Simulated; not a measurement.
# Li2F2, LDA: a self-consistent calculation at fixed positions

Program: an electronic-structure code (development build), plane waves with its own PAW datasets. The cell is disordered. It was generated, and needn't be a real material.

## Input

Lengths are in Å, energies in eV and positions fractional. Keys for the starting density, mixing and convergence are left out.

```yaml
crystal:
  lattice:
    - [3.605665, 0.140166, -0.235722]
    - [0.95669, 2.988247, -0.762044]
    - [-0.034362, -0.121691, 3.400289]
  atoms:
    - { symbol: Li, position: [0.713621, 0.496663, 0.843894] }
    - { symbol: Li, position: [0.32508, 0.034729, 0.447226] }
    - { symbol: F, position: [0.908133, 0.694692, 0.413493] }
    - { symbol: F, position: [0.242947, 0.460348, 0.089539] }
kpoints:
  mp_grid: { grid: [5, 6, 6], shift: [0.5, 0.0, 0.5] }
magnetization:
  spin_polarized: false
scf:
  occupations: { method: fermi_dirac, width: 0.097 }
  lower_state_search: "off"
hamiltonian:
  pseudopotentials: { kind: paw }
  xc: lda
basis:
  ecutwfc: 420
```

## Result

- Free energy: -1991.2745 eV per cell, -497.8186 eV per atom (its zero depends on the PAW datasets)
- Energy extrapolated to zero smearing: -1991.2745 eV per cell
- Valence electrons: 20
- k-points at the start of the run: 90
- Spin: not polarised

Electrons near each atom are the smooth valence density's integral over a sphere (radii in Å: Li 1.40, F 0.96). The spheres may overlap, only waves up to 11 Å⁻¹ are summed, and the values aren't ionic charges.

| Atom | Electrons |
|---|---|
| Li 1 | 3.30 |
| Li 2 | 3.33 |
| F 3 | 6.84 |
| F 4 | 6.85 |

Long-wave Fourier components of the smooth valence density, as its integral over the cell times exp(-iG·r), in electrons:

| h k l | d, Å | Re | Im |
|---|---|---|---|
| 1 0 0 | 3.391 | 3.69 | -2.41 |
| 0 0 1 | 3.274 | -0.79 | -4.96 |
| 0 1 0 | 2.922 | -7.11 | 3.31 |
| 1 1 0 | 2.717 | -6.38 | 5.06 |
| 0 1 -1 | 2.536 | -6.81 | -6.17 |
| 1 0 1 | 2.379 | -5.69 | -6.10 |
| 1 1 -1 | 2.374 | -1.35 | -1.54 |
| 1 0 -1 | 2.333 | 0.23 | -1.81 |
| 0 1 1 | 1.942 | -2.98 | -2.72 |
| 1 -1 0 | 1.915 | 1.65 | -2.84 |
| 1 1 1 | 1.889 | 6.53 | 4.05 |
| 1 -1 1 | 1.803 | 1.20 | 5.85 |
| 2 1 0 | 1.746 | 0.50 | 3.17 |
| 2 0 0 | 1.696 | -3.94 | 3.17 |

This state isn't known to be the ground state.
